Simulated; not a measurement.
# LaNi, a composed functional: a self-consistent calculation at fixed positions

Program: an electronic-structure code (development build), plane waves with its own PAW datasets. The cell is a crystal's, with a point defect. It was generated, and needn't be a real material.

## Input

Lengths are in Å, energies in eV and positions fractional. Keys for the starting density, mixing and convergence are left out.

```yaml
crystal:
  lattice:
    - [3.603612, 0.062034, -0.061794]
    - [0.062034, 3.537543, -0.023749]
    - [-0.061794, -0.023749, 3.607861]
  atoms:
    - { symbol: La, position: [0.951651, 0.923732, 0.934248] }
    - { symbol: Ni, position: [0.516603, 0.460834, 0.541791] }
kpoints:
  mp_grid: { grid: [3, 4, 3], shift: [0, 0, 0] }
magnetization:
  spin_polarized: false
scf:
  occupations: { method: fermi_dirac }
hamiltonian:
  pseudopotentials: { kind: paw }
  xc:
    exchange: pbe
    correlation: pbe
    exx: { coeff: 0.196, omega: 0.208 }
basis:
  ecutwfc: 420
```

## Result

The hybrid ran on the mesh above. Its free energy and density were then corrected to a 5×5×5 mesh, by adding the change that a PBE run showed between the two meshes.

- Free energy: -12091.8298 eV per cell, -6045.9149 eV per atom (its zero depends on the PAW datasets)
- Valence electrons: 29
- k-points at the start of the run: 19
- Spin: not polarised

Electrons near each atom are the smooth valence density's integral over a sphere (radii in Å: La 1.40, Ni 1.38). The spheres may overlap, only waves up to 11 Å⁻¹ are summed, and the values aren't ionic charges.

| Atom | Electrons |
|---|---|
| La 1 | 8.27 |
| Ni 2 | 17.57 |

Long-wave Fourier components of the smooth valence density, as its integral over the cell times exp(-iG·r), in electrons:

| h k l | d, Å | Re | Im |
|---|---|---|---|
| 0 0 1 | 3.606 | -9.52 | 6.00 |
| 1 0 0 | 3.600 | -9.77 | 3.14 |
| 0 1 0 | 3.536 | -9.77 | -1.23 |
| 1 0 -1 | 2.592 | 15.5 | 1.68 |
| 1 1 0 | 2.567 | 14.5 | 3.78 |
| 0 1 -1 | 2.540 | 13.7 | 6.29 |
| 0 1 1 | 2.509 | 14.1 | 1.90 |
| 1 0 1 | 2.506 | 13.6 | -2.68 |
| 1 -1 0 | 2.480 | 14.2 | -4.71 |
| 1 1 -1 | 2.125 | -8.40 | -3.66 |
| 1 1 1 | 2.059 | -10.0 | 2.86 |
| 1 -1 -1 | 2.058 | -9.31 | 0.03 |
| 1 -1 1 | 2.030 | -7.14 | 6.46 |
| 0 0 2 | 1.803 | 8.84 | -4.25 |

This state isn't known to be the ground state.
